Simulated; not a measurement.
# Ni2CeSi2, PBE +U: a self-consistent calculation at fixed positions

Program: an electronic-structure code (development build), plane waves with its own PAW datasets. The cell matches entry 1526699 of the Crystallography Open Database, at 0.999 times its volume per atom.

## Input

Lengths are in Å, energies in eV and positions fractional. Keys for the starting density, mixing and convergence are left out.

```yaml
crystal:
  lattice:
    - [-2.01235429, 2.01235429, 4.776586]
    - [2.01235429, -2.01235429, 4.776586]
    - [2.01235429, 2.01235429, -4.776586]
  atoms:
    - { symbol: Ni, position: [0.75, 0.25, 0.5] }
    - { symbol: Ni, position: [0.25, 0.75, 0.5] }
    - { symbol: Ce, position: [0.0, 0.0, 0.0] }
    - { symbol: Si, position: [0.371, 0.371, 0.0] }
    - { symbol: Si, position: [0.629, 0.629, 0.0] }
kpoints:
  mp_grid: { grid: [5, 5, 6], shift: [0.0, 0.0, 0.5] }
magnetization:
  spin_polarized: true
scf:
  occupations: { method: fermi_dirac }
hamiltonian:
  pseudopotentials: { kind: paw }
  xc: pbe
  hubbard:
    projectors: all-electron-ortho-atomic
    sites:
      - { species: Ce, l: f, u_eff: 5.53 }
      - { species: Ni, l: d, u_eff: 2.46 }
basis:
  ecutwfc: 420
```

## Result

- Free energy: -19527.3795 eV per cell, -3905.4759 eV per atom (its zero depends on the PAW datasets)
- Energy extrapolated to zero smearing: -19527.3258 eV per cell
- Valence electrons: 56
- k-points at the start of the run: 75 (the crystal's symmetry wasn't imposed)
- Spin: collinear
- Total spin moment of the cell: about 1.1 μB

Electrons near each atom are the smooth valence density's integral over a sphere (radii in Å: Ni 1.38, Ce 1.40, Si 1.40). The spheres may overlap, only waves up to 11 Å⁻¹ are summed, and the values aren't ionic charges. The spin moments are the program's own, from other spheres that don't overlap.

| Atom | Electrons | Spin moment, μB |
|---|---|---|
| Ni 1 | 17.98 | 0.01 |
| Ni 2 | 17.98 | 0.01 |
| Ce 3 | 9.42 | 0.97 |
| Si 4 | 3.70 | 0.00 |
| Si 5 | 3.70 | 0.00 |

Long-wave Fourier components of the smooth valence density, as its integral over the cell times exp(-iG·r), in electrons:

| h k l | d, Å | Re | Im |
|---|---|---|---|
| 1 1 -1 | 4.777 | -24.3 | 0.00 |
| 0 1 0 | 3.709 | 3.80 | 0.00 |
| 0 1 -1 | 3.709 | 3.80 | 0.00 |
| 1 0 0 | 3.709 | 3.80 | 0.00 |
| 1 0 -1 | 3.709 | 3.80 | 0.00 |
| 0 0 1 | 2.846 | -20.7 | 0.00 |
| 1 -1 0 | 2.846 | -20.7 | 0.00 |
| 1 2 -2 | 2.497 | 3.95 | 0.00 |
| 1 2 -1 | 2.497 | 3.97 | 0.00 |
| 2 1 -2 | 2.497 | 3.97 | 0.00 |
| 2 1 -1 | 2.497 | 3.95 | 0.00 |
| 0 2 -1 | 2.445 | 27.3 | 0.00 |
| 1 1 0 | 2.445 | 27.3 | 0.00 |
| 1 1 -2 | 2.445 | 27.3 | 0.00 |

This state isn't known to be the ground state. An open f shell has many self-consistent states, and a run often ends in a higher one.
